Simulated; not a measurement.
# ScGaO3, r2SCAN: a self-consistent calculation at fixed positions

Program: an electronic-structure code (development build), plane waves with its own PAW datasets. The cell is a known structure type with other elements put in, then strained and with its atoms displaced. It was generated, and needn't be a real material.

## Input

Lengths are in Å, energies in eV and positions fractional. Keys for the starting density, mixing and convergence are left out.

```yaml
crystal:
  lattice:
    - [3.623654, 0.102963, 0.015487]
    - [0.11327, 3.771589, -0.02847]
    - [0.026086, -0.017522, 3.552198]
  atoms:
    - { symbol: Sc, position: [0.981222, 0.99003, 0.990495] }
    - { symbol: Ga, position: [0.459387, 0.458131, 0.506629] }
    - { symbol: O, position: [0.52278, 0.52318, 0.012635] }
    - { symbol: O, position: [0.037336, 0.511453, 0.518923] }
    - { symbol: O, position: [0.487381, 0.012668, 0.559102] }
kpoints:
  mp_grid: { grid: [5, 5, 5], shift: [0.0, 0.0, 0.5] }
magnetization:
  spin_polarized: false
scf:
  occupations: { method: gaussian, width: 0.0148 }
  lower_state_search: "off"
hamiltonian:
  pseudopotentials: { kind: paw }
  xc: r2scan
basis:
  ecutwfc: 500
```

## Result

- Free energy: -7638.0718 eV per cell, -1527.6144 eV per atom (its zero depends on the PAW datasets)
- Energy extrapolated to zero smearing: -7638.0718 eV per cell
- Valence electrons: 42
- k-points at the start of the run: 63
- Spin: not polarised

Electrons near each atom are the smooth valence density's integral over a sphere (radii in Å: Sc 1.40, Ga 1.40, O 0.95). The spheres may overlap, only waves up to 11 Å⁻¹ are summed, and the values aren't ionic charges.

| Atom | Electrons |
|---|---|
| Sc 1 | 9.21 |
| Ga 2 | 15.58 |
| O 3 | 5.88 |
| O 4 | 6.02 |
| O 5 | 5.88 |

Long-wave Fourier components of the smooth valence density, as the integral over the cell of the density times exp(-iG·r), in electrons:

| h k l | d, Å | Re | Im |
|---|---|---|---|
| 0 1 0 | 3.767 | -7.53 | -1.41 |
| 1 0 0 | 3.619 | -7.60 | -2.47 |
| 0 0 1 | 3.552 | -7.42 | 2.87 |
| 1 1 0 | 2.689 | 8.67 | 5.35 |
| 0 1 -1 | 2.601 | 9.47 | 1.78 |
| 0 1 1 | 2.568 | 9.81 | 4.46 |
| 1 0 1 | 2.550 | 9.43 | 3.89 |
| 1 -1 0 | 2.537 | 9.56 | 0.24 |
| 1 0 -1 | 2.519 | 8.70 | 5.18 |
| 1 1 -1 | 2.144 | 7.96 | -3.53 |
| 1 1 1 | 2.144 | 7.13 | -6.22 |
| 1 -1 1 | 2.081 | 6.57 | -1.00 |
| 1 -1 -1 | 2.047 | 6.11 | 1.46 |
| 0 2 0 | 1.883 | 17.7 | 2.19 |

This state isn't known to be the ground state.
